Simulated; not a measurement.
# Gd3S6Rb3, PBE: a self-consistent calculation at fixed positions

Program: an electronic-structure code (development build), plane waves with its own PAW datasets. The cell is a slab in vacuum. It was generated, and needn't be a real material.

## Input

Lengths are in Å, energies in eV and positions fractional. Keys for the starting density, mixing and convergence are left out.

```yaml
crystal:
  lattice:
    - [4.217328, 0.0, 0.0]
    - [1.794637, -9.88183, 0.0]
    - [0.0, 0.0, 19.988795]
  atoms:
    - { symbol: Gd, position: [0.68237, 0.593614, 0.054531] }
    - { symbol: Gd, position: [0.06414, 0.821663, 0.198585] }
    - { symbol: Gd, position: [0.450123, 0.073082, 0.34282] }
    - { symbol: S, position: [0.537584, 0.855949, 0.104673] }
    - { symbol: S, position: [0.920242, 0.09812, 0.248483] }
    - { symbol: S, position: [0.321878, 0.329641, 0.396607] }
    - { symbol: S, position: [0.796872, 0.32587, 0.011977] }
    - { symbol: S, position: [0.186474, 0.560483, 0.157355] }
    - { symbol: S, position: [0.576951, 0.795341, 0.300888] }
    - { symbol: Rb, position: [0.357515, 0.215117, 0.135358] }
    - { symbol: Rb, position: [0.760321, 0.449369, 0.271798] }
    - { symbol: Rb, position: [0.168374, 0.682261, 0.412075] }
kpoints:
  mp_grid: { grid: [4, 2, 1], shift: [0.5, 0.0, 0.0] }
magnetization:
  spin_polarized: false
scf:
  occupations: { method: fermi_dirac }
  lower_state_search: "off"
hamiltonian:
  pseudopotentials: { kind: paw }
  xc: pbe
basis:
  ecutwfc: 420
```

## Result

- Free energy: -43205.1390 eV per cell, -3600.4283 eV per atom (its zero depends on the PAW datasets)
- Energy extrapolated to zero smearing: -43203.7947 eV per cell
- Valence electrons: 117
- k-points at the start of the run: 4
- Spin: not polarised

Electrons near each atom are the smooth valence density's integral over a sphere (radii in Å: Gd 1.40, S 1.32, Rb 1.40). The spheres may overlap, only waves up to 11 Å⁻¹ are summed, and the values aren't ionic charges.

| Atom | Electrons |
|---|---|
| Gd 1 | 15.74 |
| Gd 2 | 15.74 |
| Gd 3 | 15.77 |
| S 4 | 5.27 |
| S 5 | 5.31 |
| S 6 | 5.14 |
| S 7 | 5.07 |
| S 8 | 5.31 |
| S 9 | 5.30 |
| Rb 10 | 7.46 |
| Rb 11 | 7.47 |
| Rb 12 | 7.45 |

Long-wave Fourier components of the smooth valence density, as the integral over the cell of the density times exp(-iG·r), in electrons:

| h k l | d, Å | Re | Im |
|---|---|---|---|
| 0 0 1 | 19.989 | 17.1 | -81.5 |
| 0 0 2 | 9.994 | -16.4 | -6.65 |
| 0 1 0 | 9.882 | -1.88 | 12.0 |
| 0 1 1 | 8.858 | -5.04 | -0.23 |
| 0 1 -1 | 8.858 | -24.2 | 17.0 |
| 0 1 2 | 7.027 | -7.25 | 8.18 |
| 0 1 -2 | 7.027 | -36.5 | -13.6 |
| 0 0 3 | 6.663 | 12.1 | -15.5 |
| 0 1 3 | 5.524 | 0.61 | 0.42 |
| 0 1 -3 | 5.524 | -3.04 | -26.7 |
| 0 0 4 | 4.997 | -8.76 | -9.49 |
| 0 2 0 | 4.941 | -5.06 | -9.43 |
| 0 2 1 | 4.797 | -4.74 | 3.59 |
| 0 2 -1 | 4.797 | 1.75 | -1.75 |

This state isn't known to be the ground state. Spin polarisation was switched off, and a magnetic state may lie much lower.
